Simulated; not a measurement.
# NaScTe2, HSE06: a self-consistent calculation at fixed positions

Program: an electronic-structure code (development build), plane waves with its own PAW datasets. The cell is strained, with displaced atoms. It was generated, and needn't be a real material.

## Input

Lengths are in Å, energies in eV and positions fractional. Keys for the starting density, mixing and convergence are left out.

```yaml
crystal:
  lattice:
    - [4.1324, 0.009381, -0.001203]
    - [-2.058076, 3.566047, 0.008893]
    - [-2.065633, 1.202589, 7.435805]
  atoms:
    - { symbol: Na, position: [0.049274, 0.885868, 0.973731] }
    - { symbol: Sc, position: [0.540501, 0.551637, 0.476586] }
    - { symbol: Te, position: [0.260141, 0.68513, 0.728362] }
    - { symbol: Te, position: [0.699335, 0.275128, 0.284974] }
kpoints:
  mp_grid: { grid: [3, 3, 2], shift: [0, 0, 0] }
magnetization:
  spin_polarized: false
scf:
  occupations: { method: fermi_dirac }
hamiltonian:
  pseudopotentials: { kind: paw }
  xc: hse06
basis:
  ecutwfc: 420
```

## Result

The hybrid ran on the mesh above. Its free energy and density were then corrected to a 5×5×3 mesh, by adding the change that a PBE run showed between the two meshes.

- Free energy: -17595.5856 eV per cell, -4398.8964 eV per atom (its zero depends on the PAW datasets)
- Valence electrons: 52
- k-points at the start of the run: 10
- Spin: not polarised

Electrons near each atom are the smooth valence density's integral over a sphere (radii in Å: Na 1.40, Sc 1.40, Te 1.40). The spheres may overlap, only waves up to 11 Å⁻¹ are summed, and the values aren't ionic charges.

| Atom | Electrons |
|---|---|
| Na 1 | 8.32 |
| Sc 2 | 9.54 |
| Te 3 | 14.27 |
| Te 4 | 14.39 |

Long-wave Fourier components of the smooth valence density, as its integral over the cell times exp(-iG·r), in electrons:

| h k l | d, Å | Re | Im |
|---|---|---|---|
| 0 0 1 | 7.432 | -6.53 | 0.23 |
| 0 0 2 | 3.716 | -7.11 | 6.20 |
| 1 0 0 | 3.539 | -4.20 | -0.87 |
| 1 -1 -1 | 3.526 | 8.65 | -5.43 |
| 0 1 0 | 3.523 | -7.33 | 6.13 |
| 1 0 -1 | 3.410 | -6.76 | -9.23 |
| 0 1 1 | 3.405 | -7.52 | 2.63 |
| 1 -1 0 | 3.397 | -8.21 | -5.56 |
| 1 0 1 | 3.017 | 31.8 | -0.02 |
| 1 -1 -2 | 3.010 | 20.1 | -6.76 |
| 0 1 -1 | 3.000 | 29.7 | 3.76 |
| 0 1 2 | 2.794 | 7.88 | 6.25 |
| 1 0 -2 | 2.791 | 9.15 | 1.15 |
| 1 -1 1 | 2.783 | -6.64 | -5.94 |

This state isn't known to be the ground state.
